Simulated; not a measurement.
# CuHg, a composed functional: a self-consistent calculation at fixed positions

Program: an electronic-structure code (development build), plane waves with its own PAW datasets. The cell is a known structure type with other elements put in, then strained and with its atoms displaced. It was generated, and needn't be a real material.

## Input

Lengths are in Å, energies in eV and positions fractional. Keys for the starting density, mixing and convergence are left out.

```yaml
crystal:
  lattice:
    - [3.418073, -0.002718, -0.017585]
    - [-0.002718, 3.471499, -0.005486]
    - [-0.017585, -0.005486, 3.409535]
  atoms:
    - { symbol: Cu, position: [0.475746, 0.484677, 0.477037] }
    - { symbol: Hg, position: [0.998405, 0.980888, 0.01429] }
kpoints:
  mp_grid: { grid: [5, 5, 5], shift: [0.0, 0.0, 0.0] }
magnetization:
  spin_polarized: false
scf:
  occupations: { method: fermi_dirac }
  lower_state_search: "off"
hamiltonian:
  pseudopotentials: { kind: paw }
  xc: { exchange: rpbe, correlation: lda }
basis:
  ecutwfc: 420
```

## Result

- Free energy: -20584.4332 eV per cell, -10292.2166 eV per atom (its zero depends on the PAW datasets)
- Energy extrapolated to zero smearing: -20584.4267 eV per cell
- Valence electrons: 39
- k-points at the start of the run: 63
- Spin: not polarised

Electrons near each atom are the smooth valence density's integral over a sphere (radii in Å: Cu 1.40, Hg 1.40). The spheres may overlap, only waves up to 11 Å⁻¹ are summed, and the values aren't ionic charges.

| Atom | Electrons |
|---|---|
| Cu 1 | 18.17 |
| Hg 2 | 18.54 |

Long-wave Fourier components of the smooth valence density, as its integral over the cell times exp(-iG·r), in electrons:

| h k l | d, Å | Re | Im |
|---|---|---|---|
| 0 1 0 | 3.471 | -1.55 | 0.19 |
| 1 0 0 | 3.418 | -1.39 | -2.21 |
| 0 0 1 | 3.409 | -1.48 | -3.46 |
| 1 -1 0 | 2.438 | 23.2 | -0.38 |
| 0 1 -1 | 2.436 | 23.0 | 1.49 |
| 1 1 0 | 2.434 | 22.8 | 4.54 |
| 0 1 1 | 2.429 | 22.8 | 3.42 |
| 1 0 -1 | 2.426 | 23.1 | 1.11 |
| 1 0 1 | 2.401 | 22.4 | 3.00 |
| 1 1 -1 | 1.990 | -3.83 | 0.49 |
| 1 -1 -1 | 1.988 | -3.67 | 0.85 |
| 1 -1 1 | 1.978 | -3.65 | -3.79 |
| 1 1 1 | 1.972 | -2.88 | -4.04 |
| 0 2 0 | 1.736 | 15.8 | 3.38 |

This state isn't known to be the ground state.
